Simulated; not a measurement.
# Fe6N3Cs3Ti2Cu, a composed functional: a self-consistent calculation at fixed positions

Program: an electronic-structure code (development build), plane waves with its own PAW datasets. The cell is a stack of two films. It was generated, and needn't be a real material.

## Input

Lengths are in Å, energies in eV and positions fractional. Keys for the starting density, mixing and convergence are left out.

```yaml
crystal:
  lattice:
    - [4.590716, -0.001366, 0.014218]
    - [0.001424, -4.824501, 0.003001]
    - [0.045243, -0.009161, 14.588463]
  atoms:
    - { symbol: Fe, position: [0.817116, 0.567995, 0.054377] }
    - { symbol: Fe, position: [0.855025, 0.54327, 0.24826] }
    - { symbol: Fe, position: [0.820058, 0.05525, 0.153796] }
    - { symbol: Fe, position: [0.31998, 0.867318, 0.247623] }
    - { symbol: Fe, position: [0.334166, 0.337007, 0.14868] }
    - { symbol: Fe, position: [0.315958, 0.854455, 0.054345] }
    - { symbol: "N", position: [0.548654, 0.194161, 0.054012] }
    - { symbol: "N", position: [0.54774, 0.693166, 0.150863] }
    - { symbol: "N", position: [0.053052, 0.216665, 0.260175] }
    - { symbol: Cs, position: [0.906677, 0.493649, 0.47848] }
    - { symbol: Cs, position: [0.477253, 0.024587, 0.634294] }
    - { symbol: Ti, position: [0.972855, 0.502022, 0.714678] }
    - { symbol: Ti, position: [0.419455, 0.011682, 0.396368] }
    - { symbol: Cs, position: [0.952613, 0.007784, 0.894528] }
    - { symbol: Cu, position: [0.472072, 0.544763, 0.90509] }
kpoints:
  mp_grid: { grid: [4, 4, 2], shift: [0.0, 0.5, 0.0] }
magnetization:
  spin_polarized: false
scf:
  occupations: { method: fermi_dirac, width: 0.0142 }
  lower_state_search: "off"
hamiltonian:
  pseudopotentials: { kind: paw }
  xc:
    exchange: { pbe: { weight: 1.0, kappa: 1.157, mu: 0.188 } }
    correlation: lyp
basis:
  ecutwfc: 420
```

## Result

- Free energy: -56485.7071 eV per cell, -3765.7138 eV per atom (its zero depends on the PAW datasets)
- Energy extrapolated to zero smearing: -56485.6948 eV per cell
- Valence electrons: 181
- k-points at the start of the run: 16
- Spin: not polarised

Electrons near each atom are the smooth valence density's integral over a sphere (radii in Å: Fe 1.40, N 1.02, Cs 1.40, Ti 1.40, Cu 1.40). The spheres may overlap, only waves up to 11 Å⁻¹ are summed, and the values aren't ionic charges.

| Atom | Electrons |
|---|---|
| Fe 1 | 15.63 |
| Fe 2 | 15.80 |
| Fe 3 | 15.80 |
| Fe 4 | 15.89 |
| Fe 5 | 16.17 |
| Fe 6 | 15.90 |
| N 7 | 4.82 |
| N 8 | 4.96 |
| N 9 | 4.76 |
| Cs 10 | 6.72 |
| Cs 11 | 6.72 |
| Ti 12 | 10.52 |
| Ti 13 | 10.66 |
| Cs 14 | 6.74 |
| Cu 15 | 18.20 |

Long-wave Fourier components of the smooth valence density, as its integral over the cell times exp(-iG·r), in electrons:

| h k l | d, Å | Re | Im |
|---|---|---|---|
| 0 0 1 | 14.588 | 51.9 | -52.9 |
| 0 0 2 | 7.294 | -11.3 | -30.4 |
| 0 0 3 | 4.863 | -11.0 | 1.82 |
| 0 1 0 | 4.824 | -12.3 | 12.8 |
| 1 0 0 | 4.591 | -13.6 | -2.04 |
| 0 1 1 | 4.582 | -11.5 | -5.75 |
| 0 1 -1 | 4.579 | -14.5 | 25.5 |
| 1 0 1 | 4.387 | -16.6 | 3.44 |
| 1 0 -1 | 4.371 | -9.66 | -0.31 |
| 0 1 2 | 4.026 | -7.19 | -0.58 |
| 0 1 -2 | 4.022 | 6.66 | 10.5 |
| 1 0 2 | 3.896 | -11.3 | -7.01 |
| 1 0 -2 | 3.874 | -24.9 | 10.6 |
| 0 0 4 | 3.647 | -5.62 | 15.9 |

This state isn't known to be the ground state.
